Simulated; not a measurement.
# Lu2Ba2Cu2S6, r2SCAN with spin-orbit coupling: a self-consistent calculation at fixed positions

Program: an electronic-structure code (development build), plane waves with its own PAW datasets. The cell is a known structure type with other elements put in, at an estimated volume. It was generated, and needn't be a real material.

## Input

Lengths are in Å, energies in eV and positions fractional. Keys for the starting density, mixing and convergence are left out.

```yaml
crystal:
  lattice:
    - [3.931057, 0.0, 0.0]
    - [1.965528, -6.50834, 0.0]
    - [0.0, 0.0, -10.071886]
  atoms:
    - { symbol: Lu, position: [0.0, 0.0, 0.0] }
    - { symbol: Lu, position: [0.0, 0.0, 0.5] }
    - { symbol: Ba, position: [0.74784, 0.50432, 0.75] }
    - { symbol: Ba, position: [0.25216, 0.49568, 0.25] }
    - { symbol: Cu, position: [0.47066, 0.05868, 0.75] }
    - { symbol: Cu, position: [0.52934, 0.94132, 0.25] }
    - { symbol: S, position: [0.36458, 0.27084, 0.9363] }
    - { symbol: S, position: [0.63542, 0.72916, 0.4363] }
    - { symbol: S, position: [0.63542, 0.72916, 0.0637] }
    - { symbol: S, position: [0.36458, 0.27084, 0.5637] }
    - { symbol: S, position: [0.0758, 0.8484, 0.75] }
    - { symbol: S, position: [0.9242, 0.1516, 0.25] }
kpoints:
  mp_grid: { grid: [5, 3, 2], shift: [0.5, 0.0, 0.5] }
magnetization:
  noncollinear: true
  spin_orbit: true
scf:
  occupations: { method: methfessel_paxton, width: 0.0433 }
hamiltonian:
  pseudopotentials: { kind: paw_fr }
  xc: r2scan
basis:
  ecutwfc: 500
```

## Result

- Free energy: -60055.1901 eV per cell, -5004.5992 eV per atom (its zero depends on the PAW datasets)
- Energy extrapolated to zero smearing: -60055.1901 eV per cell
- Valence electrons: 144
- k-points at the start of the run: 8
- Spin: spinor wavefunctions, with every site's spin moment under 0.01 μB

Electrons near each atom are the smooth valence density's integral over a sphere (radii in Å: Lu 1.40, Ba 1.40, Cu 1.40, S 1.32). The spheres may overlap, only waves up to 11 Å⁻¹ are summed, and the values aren't ionic charges.

| Atom | Electrons |
|---|---|
| Lu 1 | 22.86 |
| Lu 2 | 22.86 |
| Ba 3 | 7.39 |
| Ba 4 | 7.39 |
| Cu 5 | 18.75 |
| Cu 6 | 18.75 |
| S 7 | 5.46 |
| S 8 | 5.46 |
| S 9 | 5.46 |
| S 10 | 5.46 |
| S 11 | 5.54 |
| S 12 | 5.54 |

Long-wave Fourier components of the smooth valence density, as its integral over the cell times exp(-iG·r), in electrons:

| h k l | d, Å | Re | Im |
|---|---|---|---|
| 0 1 0 | 6.508 | 66.3 | 0.00 |
| 0 1 1 | 5.466 | 11.8 | 0.00 |
| 0 1 -1 | 5.466 | -11.8 | 0.00 |
| 0 0 2 | 5.036 | -0.91 | 0.00 |
| 0 1 2 | 3.983 | 13.6 | 0.00 |
| 0 1 -2 | 3.983 | 13.6 | 0.00 |
| 1 0 0 | 3.763 | 3.77 | 0.00 |
| 1 1 0 | 3.763 | 3.77 | 0.00 |
| 1 0 1 | 3.525 | 3.98 | 0.00 |
| 1 0 -1 | 3.525 | -3.98 | 0.00 |
| 1 1 1 | 3.525 | -3.98 | 0.00 |
| 1 1 -1 | 3.525 | 3.98 | 0.00 |
| 0 2 0 | 3.254 | 52.2 | 0.00 |
| 0 2 1 | 3.097 | 13.8 | 0.00 |

This state isn't known to be the ground state.
